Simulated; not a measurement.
# EuMgPb3, r2SCAN: a self-consistent calculation at fixed positions

Program: an electronic-structure code (development build), plane waves with its own PAW datasets. The cell is a known structure type with other elements put in, at an estimated volume. It was generated, and needn't be a real material.

## Input

Lengths are in Å, energies in eV and positions fractional. Keys for the starting density, mixing and convergence are left out.

```yaml
crystal:
  lattice:
    - [4.796861, 0.0, 0.0]
    - [0.0, 4.796861, 0.0]
    - [0.0, 0.0, 4.796861]
  atoms:
    - { symbol: Eu, position: [0.5, 0.5, 0.5] }
    - { symbol: Mg, position: [0.0, 0.0, 0.0] }
    - { symbol: Pb, position: [0.5, 0.0, 0.0] }
    - { symbol: Pb, position: [0.0, 0.5, 0.0] }
    - { symbol: Pb, position: [0.0, 0.0, 0.5] }
kpoints:
  mp_grid: { grid: [4, 4, 4], shift: [0.0, 0.0, 0.0] }
magnetization:
  spin_polarized: false
scf:
  occupations: { method: fermi_dirac }
  lower_state_search: standard
hamiltonian:
  pseudopotentials: { kind: paw }
  xc: r2scan
basis:
  ecutwfc: 500
```

## Result

- Free energy: -46458.0118 eV per cell, -9291.6024 eV per atom (its zero depends on the PAW datasets)
- Energy extrapolated to zero smearing: -46457.9355 eV per cell
- Valence electrons: 69
- k-points at the start of the run: 36 (the crystal's symmetry wasn't imposed)
- Spin: not polarised

Electrons near each atom are the smooth valence density's integral over a sphere (radii in Å: Eu 1.40, Mg 1.40, Pb 1.40). The spheres may overlap, only waves up to 11 Å⁻¹ are summed, and the values aren't ionic charges.

| Atom | Electrons |
|---|---|
| Eu 1 | 14.76 |
| Mg 2 | 10.31 |
| Pb 3 | 12.39 |
| Pb 4 | 12.39 |
| Pb 5 | 12.39 |

Long-wave Fourier components of the smooth valence density, as its integral over the cell times exp(-iG·r), in electrons:

| h k l | d, Å | Re | Im |
|---|---|---|---|
| 0 0 1 | 4.797 | 6.11 | 0.00 |
| 0 1 0 | 4.797 | 6.11 | 0.00 |
| 1 0 0 | 4.797 | 6.11 | 0.00 |
| 0 1 1 | 3.392 | 9.65 | 0.00 |
| 0 1 -1 | 3.392 | 9.65 | 0.00 |
| 1 0 1 | 3.392 | 9.65 | 0.00 |
| 1 0 -1 | 3.392 | 9.65 | 0.00 |
| 1 1 0 | 3.392 | 9.65 | 0.00 |
| 1 -1 0 | 3.392 | 9.65 | 0.00 |
| 1 1 1 | 2.769 | -22.7 | 0.00 |
| 1 1 -1 | 2.769 | -22.7 | 0.00 |
| 1 -1 1 | 2.769 | -22.7 | 0.00 |
| 1 -1 -1 | 2.769 | -22.7 | 0.00 |
| 0 0 2 | 2.398 | 30.9 | 0.00 |

This state isn't known to be the ground state.
